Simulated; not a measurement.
# Th2O2S2, PBE: a self-consistent calculation at fixed positions

Program: an electronic-structure code (development build), plane waves with its own PAW datasets. The cell is a known structure type with other elements put in, at an estimated volume. It was generated, and needn't be a real material.

## Input

Lengths are in Å, energies in eV and positions fractional. Keys for the starting density, mixing and convergence are left out.

```yaml
crystal:
  lattice:
    - [3.953995, 0.0, 0.0]
    - [0.0, 3.953995, 0.0]
    - [0.0, 0.0, 6.878401]
  atoms:
    - { symbol: Th, position: [0.0, 0.5, 0.2] }
    - { symbol: Th, position: [0.5, 0.0, 0.8] }
    - { symbol: O, position: [0.0, 0.0, 0.0] }
    - { symbol: O, position: [0.5, 0.5, 0.0] }
    - { symbol: S, position: [0.0, 0.5, 0.638] }
    - { symbol: S, position: [0.5, 0.0, 0.362] }
kpoints:
  mp_grid: { grid: [5, 5, 3], shift: [0.0, 0.0, 0.0] }
magnetization:
  spin_polarized: false
scf:
  occupations: { method: fermi_dirac, width: 0.0137 }
  lower_state_search: "off"
hamiltonian:
  pseudopotentials: { kind: paw }
  xc: pbe
basis:
  ecutwfc: 420
```

## Result

- Free energy: -29419.5613 eV per cell, -4903.2602 eV per atom (its zero depends on the PAW datasets)
- Energy extrapolated to zero smearing: -29419.5613 eV per cell
- Valence electrons: 48
- k-points at the start of the run: 12
- Spin: not polarised

Electrons near each atom are the smooth valence density's integral over a sphere (radii in Å: Th 1.40, O 0.95, S 1.32). The spheres may overlap, only waves up to 11 Å⁻¹ are summed, and the values aren't ionic charges.

| Atom | Electrons |
|---|---|
| Th 1 | 8.53 |
| Th 2 | 8.53 |
| O 3 | 5.74 |
| O 4 | 5.74 |
| S 5 | 5.41 |
| S 6 | 5.41 |

Long-wave Fourier components of the smooth valence density, as its integral over the cell times exp(-iG·r), in electrons:

| h k l | d, Å | Re | Im |
|---|---|---|---|
| 0 0 1 | 6.878 | 10.5 | 0.00 |
| 0 0 2 | 3.439 | 0.74 | 0.00 |
| 0 1 1 | 3.428 | 0.00 | 4.22 |
| 0 1 -1 | 3.428 | 0.00 | -4.22 |
| 1 0 1 | 3.428 | 0.00 | -4.22 |
| 1 0 -1 | 3.428 | 0.00 | 4.22 |
| 1 1 0 | 2.796 | -2.71 | 0.00 |
| 1 -1 0 | 2.796 | -2.71 | 0.00 |
| 0 1 2 | 2.595 | 0.00 | 7.19 |
| 0 1 -2 | 2.595 | 0.00 | -7.19 |
| 1 0 2 | 2.595 | 0.00 | -7.19 |
| 1 0 -2 | 2.595 | 0.00 | 7.19 |
| 1 1 1 | 2.590 | 9.00 | 0.00 |
| 1 1 -1 | 2.590 | 9.00 | 0.00 |

This state isn't known to be the ground state.
